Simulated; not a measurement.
# C2NH5, r2SCAN: a self-consistent calculation at fixed positions

Program: an electronic-structure code (development build), plane waves with its own PAW datasets. The system is an isolated atom, molecule or cluster in a periodic box.

## Input

Lengths are in Å, energies in eV and positions fractional. Keys for the starting density, mixing and convergence are left out.

```yaml
crystal:
  lattice:
    - [12.319366, 0.0, 0.0]
    - [0.0, 11.540738, 0.0]
    - [0.0, 0.0, 11.738023]
  atoms:
    - { symbol: C, position: [0.416187719, 0.564493987, 0.507288842] }
    - { symbol: C, position: [0.506776678, 0.49828194, 0.522319937] }
    - { symbol: "N", position: [0.566837186, 0.444735329, 0.429215915] }
    - { symbol: H, position: [0.395533058, 0.581260784, 0.418462849] }
    - { symbol: H, position: [0.374617514, 0.6001079, 0.573890955] }
    - { symbol: H, position: [0.528162246, 0.483309858, 0.606828997] }
    - { symbol: H, position: [0.601452401, 0.514204507, 0.393171003] }
    - { symbol: H, position: [0.625382486, 0.3998921, 0.464504646] }
kpoints:
  mp_grid: { grid: [1, 1, 1], shift: [0.0, 0.0, 0.0] }
magnetization:
  spin_polarized: false
scf:
  occupations: { method: fermi_dirac, width: 0.0296 }
  lower_state_search: "off"
hamiltonian:
  pseudopotentials: { kind: paw }
  xc: r2scan
basis:
  ecutwfc: 500
```

## Result

- Free energy: -967.6793 eV per cell, -120.9599 eV per atom (its zero depends on the PAW datasets)
- Energy extrapolated to zero smearing: -967.6793 eV per cell
- Valence electrons: 18
- k-points at the start of the run: 1
- Spin: not polarised

Electrons near each atom are the smooth valence density's integral over a sphere (radii in Å: C 1.06, N 1.02, H 0.66). The spheres may overlap, only waves up to 11 Å⁻¹ are summed, and the values aren't ionic charges.

| Atom | Electrons |
|---|---|
| C 1 | 4.61 |
| C 2 | 4.67 |
| N 3 | 5.52 |
| H 4 | 0.87 |
| H 5 | 0.96 |
| H 6 | 0.95 |
| H 7 | 0.99 |
| H 8 | 1.05 |

Long-wave Fourier components of the smooth valence density, as its integral over the cell times exp(-iG·r), in electrons:

| h k l | d, Å | Re | Im |
|---|---|---|---|
| 1 0 0 | 12.319 | -15.6 | 0.23 |
| 0 0 1 | 11.738 | -16.3 | -1.69 |
| 0 1 0 | 11.541 | -16.3 | 0.24 |
| 1 0 1 | 8.498 | 15.4 | 1.36 |
| 1 0 -1 | 8.498 | 12.8 | -1.39 |
| 1 1 0 | 8.422 | 16.5 | -0.40 |
| 1 -1 0 | 8.422 | 11.8 | -0.31 |
| 0 1 1 | 8.229 | 13.8 | 1.17 |
| 0 1 -1 | 8.229 | 15.6 | -1.82 |
| 1 1 1 | 6.843 | -15.4 | -1.20 |
| 1 1 -1 | 6.843 | -14.6 | 1.78 |
| 1 -1 1 | 6.843 | -12.5 | -0.93 |
| 1 -1 -1 | 6.843 | -8.78 | 0.92 |
| 2 0 0 | 6.160 | 9.76 | -0.76 |

This state isn't known to be the ground state.
